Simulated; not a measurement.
# Y2Se6Ag2Cs2, PBE with spin-orbit coupling: a self-consistent calculation at fixed positions

Program: an electronic-structure code (development build), plane waves with its own PAW datasets. The cell is a known structure type with other elements put in, at an estimated volume. It was generated, and needn't be a real material.

## Input

Lengths are in Å, energies in eV and positions fractional. Keys for the starting density, mixing and convergence are left out.

```yaml
crystal:
  lattice:
    - [4.298128, 0.0, 0.0]
    - [2.149064, -7.112849, 0.0]
    - [0.0, 0.0, -10.784356]
  atoms:
    - { symbol: "Y", position: [0.0, 0.0, 0.0] }
    - { symbol: "Y", position: [0.0, 0.0, 0.5] }
    - { symbol: Se, position: [0.63717, 0.72566, 0.95087] }
    - { symbol: Se, position: [0.36283, 0.27434, 0.45087] }
    - { symbol: Se, position: [0.36283, 0.27434, 0.04913] }
    - { symbol: Se, position: [0.63717, 0.72566, 0.54913] }
    - { symbol: Ag, position: [0.53155, 0.9369, 0.75] }
    - { symbol: Ag, position: [0.46845, 0.0631, 0.25] }
    - { symbol: Se, position: [0.0787, 0.8426, 0.25] }
    - { symbol: Se, position: [0.9213, 0.1574, 0.75] }
    - { symbol: Cs, position: [0.24967, 0.50066, 0.75] }
    - { symbol: Cs, position: [0.75033, 0.49934, 0.25] }
kpoints:
  mp_grid: { grid: [5, 3, 2], shift: [0.5, 0.5, 0.0] }
magnetization:
  noncollinear: true
  spin_orbit: true
scf:
  occupations: { method: fermi_dirac }
hamiltonian:
  pseudopotentials: { kind: paw_fr }
  xc: pbe
total_charge: 2
basis:
  ecutwfc: 420
```

## Result

- Free energy: -67078.9255 eV per cell, -5589.9105 eV per atom (its zero depends on the PAW datasets)
- Energy extrapolated to zero smearing: -67078.7253 eV per cell
- Valence electrons: 172
- k-points at the start of the run: 16
- Spin: spinor wavefunctions, with every site's spin moment under 0.01 μB

Electrons near each atom are the smooth valence density's integral over a sphere (radii in Å: Y 1.40, Se 1.40, Ag 1.40, Cs 1.40). The spheres may overlap, only waves up to 11 Å⁻¹ are summed, and the values aren't ionic charges.

| Atom | Electrons |
|---|---|
| Y 1 | 8.68 |
| Y 2 | 8.68 |
| Se 3 | 14.84 |
| Se 4 | 14.84 |
| Se 5 | 14.84 |
| Se 6 | 14.84 |
| Ag 7 | 18.00 |
| Ag 8 | 18.00 |
| Se 9 | 14.92 |
| Se 10 | 14.92 |
| Cs 11 | 6.67 |
| Cs 12 | 6.67 |

Long-wave Fourier components of the smooth valence density, as its integral over the cell times exp(-iG·r), in electrons:

| h k l | d, Å | Re | Im |
|---|---|---|---|
| 0 1 0 | 7.113 | 43.5 | 0.00 |
| 0 1 1 | 5.938 | -6.39 | 0.00 |
| 0 1 -1 | 5.938 | 6.39 | 0.00 |
| 0 0 2 | 5.392 | -11.1 | 0.00 |
| 0 1 2 | 4.297 | -24.5 | 0.00 |
| 0 1 -2 | 4.297 | -24.5 | 0.00 |
| 1 0 0 | 4.114 | -26.4 | 0.00 |
| 1 1 0 | 4.114 | -26.4 | 0.00 |
| 1 0 1 | 3.844 | -20.1 | 0.00 |
| 1 0 -1 | 3.844 | 20.1 | 0.00 |
| 1 1 1 | 3.844 | 20.1 | 0.00 |
| 1 1 -1 | 3.844 | -20.1 | 0.00 |
| 0 2 0 | 3.556 | -15.2 | 0.00 |
| 0 2 1 | 3.377 | 6.44 | 0.00 |

This state isn't known to be the ground state.
